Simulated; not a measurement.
# Rh4Tb2, a composed functional: a self-consistent calculation at fixed positions

Program: an electronic-structure code (development build), plane waves with its own PAW datasets. The cell is a slab in vacuum. It was generated, and needn't be a real material.

## Input

Lengths are in Å, energies in eV and positions fractional. Keys for the starting density, mixing and convergence are left out.

```yaml
crystal:
  lattice:
    - [5.122177, 0.0, 0.0]
    - [2.596363, 4.505197, 0.0]
    - [0.0, 0.0, 19.66096982]
  atoms:
    - { symbol: Rh, position: [0.91172, 0.872252, 0.56767138] }
    - { symbol: Rh, position: [0.723886, 0.731761, 0.46165293] }
    - { symbol: Rh, position: [0.906059, 0.370842, 0.5658607] }
    - { symbol: Rh, position: [0.384272, 0.874487, 0.56660603] }
    - { symbol: Tb, position: [0.072584, 0.037642, 0.43232862] }
    - { symbol: Tb, position: [0.381115, 0.386705, 0.48831836] }
kpoints:
  mp_grid: { grid: [4, 4, 1], shift: [0.5, 0.0, 0.0] }
magnetization:
  spin_polarized: false
scf:
  occupations: { method: fermi_dirac }
hamiltonian:
  pseudopotentials: { kind: paw }
  xc: { exchange: r2scan, correlation: pbesol }
efield:
  axis: 3
  dipole_correction: true
basis:
  ecutwfc: 500
```

## Result

- Free energy: -45616.3515 eV per cell, -7602.7253 eV per atom (its zero depends on the PAW datasets)
- Energy extrapolated to zero smearing: -45616.1930 eV per cell
- Valence electrons: 106
- k-points at the start of the run: 8
- Spin: not polarised

Electrons near each atom are the smooth valence density's integral over a sphere (radii in Å: Rh 1.40, Tb 1.40). The spheres may overlap, only waves up to 11 Å⁻¹ are summed, and the values aren't ionic charges.

| Atom | Electrons |
|---|---|
| Rh 1 | 16.39 |
| Rh 2 | 16.37 |
| Rh 3 | 16.35 |
| Rh 4 | 16.41 |
| Tb 5 | 16.85 |
| Tb 6 | 16.90 |

Long-wave Fourier components of the smooth valence density, as its integral over the cell times exp(-iG·r), in electrons:

| h k l | d, Å | Re | Im |
|---|---|---|---|
| 0 0 1 | 19.661 | -98.0 | 7.47 |
| 0 0 2 | 9.831 | 76.5 | -12.6 |
| 0 0 3 | 6.554 | -47.0 | 13.9 |
| 0 0 4 | 4.915 | 16.6 | -11.0 |
| 0 1 0 | 4.505 | 11.2 | 10.3 |
| 1 1 0 | 4.468 | -0.57 | -12.2 |
| 1 0 0 | 4.438 | 12.7 | 2.89 |
| 0 1 1 | 4.391 | -11.8 | -9.84 |
| 0 1 -1 | 4.391 | -6.37 | -8.66 |
| 1 1 1 | 4.357 | 2.86 | 8.63 |
| 1 1 -1 | 4.357 | -0.63 | 11.7 |
| 1 0 1 | 4.329 | -12.8 | -1.41 |
| 1 0 -1 | 4.329 | -8.19 | -3.68 |
| 0 1 2 | 4.096 | 7.94 | 7.26 |

This state isn't known to be the ground state.
